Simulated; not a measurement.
# Cu4Cl4O2, a composed functional: a self-consistent calculation at fixed positions

Program: an electronic-structure code (development build), plane waves with its own PAW datasets. The cell matches entry 9004694 of the Crystallography Open Database, at 0.991 times its volume per atom.

## Input

Lengths are in Å, energies in eV and positions fractional. Keys for the starting density, mixing and convergence are left out.

```yaml
crystal:
  lattice:
    - [0.0, 4.78390795, 4.83530172]
    - [3.72323218, 0.0, 4.83530172]
    - [3.72323218, 4.78390795, 0.0]
  atoms:
    - { symbol: Cu, position: [0.5, 0.5, 0.5] }
    - { symbol: Cu, position: [0.5, 0.5, 0.0] }
    - { symbol: Cu, position: [0.0, 0.5, 0.5] }
    - { symbol: Cu, position: [0.5, 0.0, 0.5] }
    - { symbol: Cl, position: [0.32431, 0.32431, 0.92569] }
    - { symbol: Cl, position: [0.92569, 0.92569, 0.32431] }
    - { symbol: Cl, position: [0.67569, 0.67569, 0.07431] }
    - { symbol: Cl, position: [0.07431, 0.07431, 0.67569] }
    - { symbol: O, position: [0.625, 0.625, 0.625] }
    - { symbol: O, position: [0.375, 0.375, 0.375] }
kpoints:
  mp_grid: { grid: [4, 4, 4], shift: [0.5, 0.5, 0.0] }
magnetization:
  spin_polarized: false
scf:
  occupations: { method: fermi_dirac }
  lower_state_search: "off"
hamiltonian:
  pseudopotentials: { kind: paw }
  xc: { exchange: r2scan, correlation: pbe }
basis:
  ecutwfc: 500
```

## Result

- Free energy: -31995.9477 eV per cell, -3199.5948 eV per atom (its zero depends on the PAW datasets)
- Energy extrapolated to zero smearing: -31995.8219 eV per cell
- Valence electrons: 116
- k-points at the start of the run: 15
- Spin: not polarised

Electrons near each atom are the smooth valence density's integral over a sphere (radii in Å: Cu 1.40, Cl 1.28, O 0.95). The spheres may overlap, only waves up to 11 Å⁻¹ are summed, and the values aren't ionic charges.

| Atom | Electrons |
|---|---|
| Cu 1 | 18.80 |
| Cu 2 | 18.80 |
| Cu 3 | 18.80 |
| Cu 4 | 18.80 |
| Cl 5 | 6.27 |
| Cl 6 | 6.27 |
| Cl 7 | 6.27 |
| Cl 8 | 6.27 |
| O 9 | 5.72 |
| O 10 | 5.72 |

Long-wave Fourier components of the smooth valence density, as the integral over the cell of the density times exp(-iG·r), in electrons:

| h k l | d, Å | Re | Im |
|---|---|---|---|
| 0 0 1 | 5.022 | -36.7 | 0.00 |
| 0 1 0 | 5.022 | -36.7 | 0.00 |
| 1 0 0 | 5.022 | -36.7 | 0.00 |
| 1 1 1 | 5.022 | 36.7 | 0.00 |
| 0 1 -1 | 3.401 | -3.67 | 0.00 |
| 2 1 1 | 3.401 | 3.67 | 0.00 |
| 1 0 -1 | 2.950 | -2.19 | 0.00 |
| 1 2 1 | 2.950 | 2.19 | 0.00 |
| 1 1 2 | 2.938 | -22.4 | 0.00 |
| 1 -1 0 | 2.938 | 22.4 | 0.00 |
| 1 1 -1 | 2.826 | 14.8 | 0.00 |
| 1 2 0 | 2.826 | -14.8 | 0.00 |
| 2 1 0 | 2.826 | -14.8 | 0.00 |
| 2 2 1 | 2.826 | -14.8 | 0.00 |

This state isn't known to be the ground state.
